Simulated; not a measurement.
# Co6MgP4, a composed functional: a self-consistent calculation at fixed positions

Program: an electronic-structure code (development build), plane waves with its own PAW datasets. The cell is strained, with displaced atoms. It was generated, and needn't be a real material.

## Input

Lengths are in Å, energies in eV and positions fractional. Keys for the starting density, mixing and convergence are left out.

```yaml
crystal:
  lattice:
    - [3.351326, 5.725664, -0.00541]
    - [-3.163085, 5.616983, -0.033628]
    - [0.014431, -0.011527, 3.324955]
  atoms:
    - { symbol: Co, position: [0.523386, 0.93698, 0.963747] }
    - { symbol: Co, position: [0.916909, 0.538645, 0.956225] }
    - { symbol: Co, position: [0.530465, 0.527734, 0.989663] }
    - { symbol: Co, position: [0.204153, 0.602195, 0.482036] }
    - { symbol: Co, position: [0.602982, 0.216431, 0.474541] }
    - { symbol: Co, position: [0.192141, 0.205314, 0.478136] }
    - { symbol: Mg, position: [0.004574, 0.004713, 0.016115] }
    - { symbol: P, position: [0.816405, 0.372119, 0.512457] }
    - { symbol: P, position: [0.380996, 0.798174, 0.505876] }
    - { symbol: P, position: [0.820826, 0.811399, 0.481399] }
    - { symbol: P, position: [0.322917, 0.334681, 0.009947] }
kpoints:
  mp_grid: { grid: [3, 3, 5], shift: [0.5, 0.5, 0.0] }
magnetization:
  spin_polarized: false
scf:
  occupations: { method: fermi_dirac, width: 0.0134 }
  lower_state_search: "off"
hamiltonian:
  pseudopotentials: { kind: paw }
  xc: { exchange: r2scan, correlation: pbe }
basis:
  ecutwfc: 500
```

## Result

- Free energy: -35754.1356 eV per cell, -3250.3760 eV per atom (its zero depends on the PAW datasets)
- Energy extrapolated to zero smearing: -35754.1347 eV per cell
- Valence electrons: 132
- k-points at the start of the run: 23
- Spin: not polarised

Electrons near each atom are the smooth valence density's integral over a sphere (radii in Å: Co 1.39, Mg 1.40, P 1.39). The spheres may overlap, only waves up to 11 Å⁻¹ are summed, and the values aren't ionic charges.

| Atom | Electrons |
|---|---|
| Co 1 | 17.38 |
| Co 2 | 17.56 |
| Co 3 | 17.57 |
| Co 4 | 17.67 |
| Co 5 | 17.50 |
| Co 6 | 17.58 |
| Mg 7 | 9.12 |
| P 8 | 5.58 |
| P 9 | 5.42 |
| P 10 | 5.22 |
| P 11 | 5.73 |

Long-wave Fourier components of the smooth valence density, as its integral over the cell times exp(-iG·r), in electrons:

| h k l | d, Å | Re | Im |
|---|---|---|---|
| 1 0 0 | 5.730 | -12.1 | -6.41 |
| 1 1 0 | 5.669 | -8.66 | 4.17 |
| 0 1 0 | 5.567 | -14.0 | -7.50 |
| 0 0 1 | 3.325 | 2.47 | 1.14 |
| 2 1 0 | 3.317 | -9.47 | -1.45 |
| 1 -1 0 | 3.256 | -7.33 | -1.83 |
| 1 2 0 | 3.222 | -9.84 | -3.03 |
| 1 0 1 | 2.881 | -9.99 | 21.7 |
| 1 1 -1 | 2.877 | -9.94 | -17.6 |
| 1 0 -1 | 2.870 | -1.91 | 23.3 |
| 0 1 -1 | 2.869 | 1.99 | 24.6 |
| 2 0 0 | 2.865 | 17.2 | -19.5 |
| 1 1 1 | 2.859 | -1.17 | -28.8 |
| 0 1 1 | 2.841 | -7.31 | 20.4 |

This state isn't known to be the ground state.
